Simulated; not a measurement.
# Rh2TbSi2, PBE: a self-consistent calculation at fixed positions

Program: an electronic-structure code (development build), plane waves with its own PAW datasets. The cell is strained, with displaced atoms. It was generated, and needn't be a real material.

## Input

Lengths are in Å, energies in eV and positions fractional. Keys for the starting density, mixing and convergence are left out.

```yaml
crystal:
  lattice:
    - [-0.005149, 4.025653, 0.018261]
    - [4.028313, -0.005149, -0.053014]
    - [2.076914, 1.987749, -5.026288]
  atoms:
    - { symbol: Rh, position: [0.746207, 0.250646, 0.499017], spin: 1.0 }
    - { symbol: Rh, position: [0.254796, 0.745098, 0.504725], spin: 1.0 }
    - { symbol: Tb, position: [0.997524, 0.988645, 0.012098], spin: 6.0 }
    - { symbol: Si, position: [0.361134, 0.370554, 0.262785] }
    - { symbol: Si, position: [0.618059, 0.630654, 0.767653] }
kpoints:
  mp_grid: { grid: [5, 5, 4], shift: [0.0, 0.0, 0.0] }
magnetization:
  spin_polarized: true
scf:
  occupations: { method: fermi_dirac, width: 0.0188 }
hamiltonian:
  pseudopotentials: { kind: paw }
  xc: pbe
basis:
  ecutwfc: 420
```

## Result

- Free energy: -24026.4771 eV per cell, -4805.2954 eV per atom (its zero depends on the PAW datasets)
- Energy extrapolated to zero smearing: -24026.4747 eV per cell
- Valence electrons: 61
- k-points at the start of the run: 51
- Spin: collinear
- Total spin moment of the cell: about 5.9 μB

Electrons near each atom are the smooth valence density's integral over a sphere (radii in Å: Rh 1.40, Tb 1.40, Si 1.40). The spheres may overlap, only waves up to 11 Å⁻¹ are summed, and the values aren't ionic charges. The spin moments are the program's own, from other spheres that don't overlap.

| Atom | Electrons | Spin moment, μB |
|---|---|---|
| Rh 1 | 16.64 | 0.01 |
| Rh 2 | 16.63 | 0.01 |
| Tb 3 | 16.76 | 5.86 |
| Si 4 | 4.05 | -0.01 |
| Si 5 | 3.85 | -0.01 |

Long-wave Fourier components of the smooth valence density, as its integral over the cell times exp(-iG·r), in electrons:

| h k l | d, Å | Re | Im |
|---|---|---|---|
| 0 0 1 | 5.008 | -13.1 | -0.85 |
| 0 1 1 | 3.771 | 10.8 | 0.21 |
| 1 0 0 | 3.747 | 10.3 | 0.04 |
| 1 0 1 | 3.724 | 11.9 | -0.75 |
| 0 1 0 | 3.703 | 10.4 | 0.96 |
| 1 -1 0 | 2.850 | -7.65 | -0.13 |
| 1 1 1 | 2.844 | -7.63 | 0.08 |
| 0 1 2 | 2.604 | 11.4 | -0.99 |
| 1 0 -1 | 2.581 | 11.1 | 1.07 |
| 1 0 2 | 2.558 | 9.60 | -1.44 |
| 0 1 -1 | 2.538 | 11.3 | 1.55 |
| 1 -1 -1 | 2.504 | 27.7 | 0.11 |
| 0 0 2 | 2.504 | 26.4 | -1.67 |
| 1 1 2 | 2.486 | 27.5 | -0.88 |

This state isn't known to be the ground state. An open f shell has many self-consistent states, and a run often ends in a higher one.
